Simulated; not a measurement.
# As2Te4Sn, PBE: a self-consistent calculation at fixed positions

Program: an electronic-structure code (development build), plane waves with its own PAW datasets. The cell is a known structure type with other elements put in, at an estimated volume. It was generated, and needn't be a real material.

## Input

Lengths are in Å, energies in eV and positions fractional. Keys for the starting density, mixing and convergence are left out.

```yaml
crystal:
  lattice:
    - [4.214358, 0.0, 0.0]
    - [-2.107179, 3.649742, 0.0]
    - [-2.107179, 1.216581, 13.59155]
  atoms:
    - { symbol: As, position: [0.432, 0.568, 0.296] }
    - { symbol: As, position: [0.568, 0.432, 0.704] }
    - { symbol: Te, position: [0.146, 0.854, 0.438] }
    - { symbol: Te, position: [0.854, 0.146, 0.562] }
    - { symbol: Sn, position: [0.0, 0.0, 0.0] }
    - { symbol: Te, position: [0.284, 0.716, 0.852] }
    - { symbol: Te, position: [0.716, 0.284, 0.148] }
kpoints:
  mp_grid: { grid: [5, 5, 2], shift: [0.0, 0.0, 0.5] }
magnetization:
  spin_polarized: false
scf:
  occupations: { method: fermi_dirac }
  lower_state_search: "off"
hamiltonian:
  pseudopotentials: { kind: paw }
  xc: pbe
basis:
  ecutwfc: 420
```

## Result

- Free energy: -43655.5233 eV per cell, -6236.5033 eV per atom (its zero depends on the PAW datasets)
- Energy extrapolated to zero smearing: -43655.4750 eV per cell
- Valence electrons: 108
- k-points at the start of the run: 15
- Spin: not polarised

Electrons near each atom are the smooth valence density's integral over a sphere (radii in Å: As 1.40, Te 1.40, Sn 1.40). The spheres may overlap, only waves up to 11 Å⁻¹ are summed, and the values aren't ionic charges.

| Atom | Electrons |
|---|---|
| As 1 | 13.59 |
| As 2 | 13.59 |
| Te 3 | 14.02 |
| Te 4 | 14.02 |
| Sn 5 | 12.05 |
| Te 6 | 13.99 |
| Te 7 | 13.99 |

Long-wave Fourier components of the smooth valence density, as its integral over the cell times exp(-iG·r), in electrons:

| h k l | d, Å | Re | Im |
|---|---|---|---|
| 0 0 1 | 13.592 | -4.93 | 0.00 |
| 0 0 2 | 6.796 | 1.39 | 0.00 |
| 0 0 3 | 4.530 | -3.37 | 0.00 |
| 0 1 0 | 3.635 | -2.35 | 0.00 |
| 1 0 0 | 3.635 | -2.35 | 0.00 |
| 1 -1 -1 | 3.635 | -2.35 | 0.00 |
| 0 1 1 | 3.593 | -1.35 | 0.00 |
| 1 0 -1 | 3.593 | -1.35 | 0.00 |
| 1 -1 0 | 3.593 | -1.35 | 0.00 |
| 0 1 -1 | 3.436 | 1.75 | 0.00 |
| 1 0 1 | 3.436 | 1.75 | 0.00 |
| 1 -1 -2 | 3.436 | 1.74 | 0.00 |
| 0 0 4 | 3.398 | 0.38 | 0.00 |
| 0 1 2 | 3.331 | -0.27 | 0.00 |

This state isn't known to be the ground state.
